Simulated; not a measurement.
# P3Ag3Ca3, r2SCAN: a self-consistent calculation at fixed positions

Program: an electronic-structure code (development build), plane waves with its own PAW datasets. The cell matches entry 7209300 of the Crystallography Open Database, at 0.995 times its volume per atom.

## Input

Lengths are in Å, energies in eV and positions fractional. Keys for the starting density, mixing and convergence are left out.

```yaml
crystal:
  lattice:
    - [7.033672, 0.0, 0.0]
    - [-3.516836, 6.09134, 0.0]
    - [0.0, 0.0, 4.167289]
  atoms:
    - { symbol: P, position: [0.3333, 0.6667, 0.0] }
    - { symbol: P, position: [0.6667, 0.3333, 0.0] }
    - { symbol: Ag, position: [0.2505, 0.0, 0.0] }
    - { symbol: Ag, position: [0.7495, 0.7495, 0.0] }
    - { symbol: Ag, position: [0.0, 0.2505, 0.0] }
    - { symbol: Ca, position: [0.5871, 0.0, 0.5] }
    - { symbol: Ca, position: [0.4129, 0.4129, 0.5] }
    - { symbol: Ca, position: [0.0, 0.5871, 0.5] }
    - { symbol: P, position: [0.0, 0.0, 0.5] }
kpoints:
  mp_grid: { grid: [3, 3, 4], shift: [0.0, 0.0, 0.5] }
magnetization:
  spin_polarized: false
scf:
  occupations: { method: gaussian, width: 0.0931 }
  lower_state_search: "off"
hamiltonian:
  pseudopotentials: { kind: paw }
  xc: r2scan
basis:
  ecutwfc: 500
```

## Result

- Free energy: -30562.2726 eV per cell, -3395.8081 eV per atom (its zero depends on the PAW datasets)
- Energy extrapolated to zero smearing: -30562.2726 eV per cell
- Valence electrons: 102
- k-points at the start of the run: 8
- Spin: not polarised

Electrons near each atom are the smooth valence density's integral over a sphere (radii in Å: P 1.39, Ag 1.40, Ca 1.40). The spheres may overlap, only waves up to 11 Å⁻¹ are summed, and the values aren't ionic charges.

| Atom | Electrons |
|---|---|
| P 1 | 4.56 |
| P 2 | 4.56 |
| Ag 3 | 18.13 |
| Ag 4 | 18.13 |
| Ag 5 | 18.13 |
| Ca 6 | 8.48 |
| Ca 7 | 8.48 |
| Ca 8 | 8.48 |
| P 9 | 4.53 |

Long-wave Fourier components of the smooth valence density, as its integral over the cell times exp(-iG·r), in electrons:

| h k l | d, Å | Re | Im |
|---|---|---|---|
| 0 1 0 | 6.091 | 11.0 | 0.00 |
| 1 0 0 | 6.091 | 11.0 | 0.00 |
| 1 -1 0 | 6.091 | 11.0 | 0.00 |
| 0 0 1 | 4.167 | 27.5 | 0.00 |
| 1 1 0 | 3.517 | -14.5 | -15.9 |
| 2 -1 0 | 3.517 | -14.5 | 15.9 |
| 1 -2 0 | 3.517 | -14.5 | -15.9 |
| 0 1 1 | 3.439 | 13.4 | 0.00 |
| 0 1 -1 | 3.439 | 13.4 | 0.00 |
| 1 0 1 | 3.439 | 13.4 | 0.00 |
| 1 0 -1 | 3.439 | 13.4 | 0.00 |
| 1 -1 1 | 3.439 | 13.4 | 0.00 |
| 1 -1 -1 | 3.439 | 13.4 | 0.00 |
| 0 2 0 | 3.046 | -2.03 | 0.00 |

This state isn't known to be the ground state.
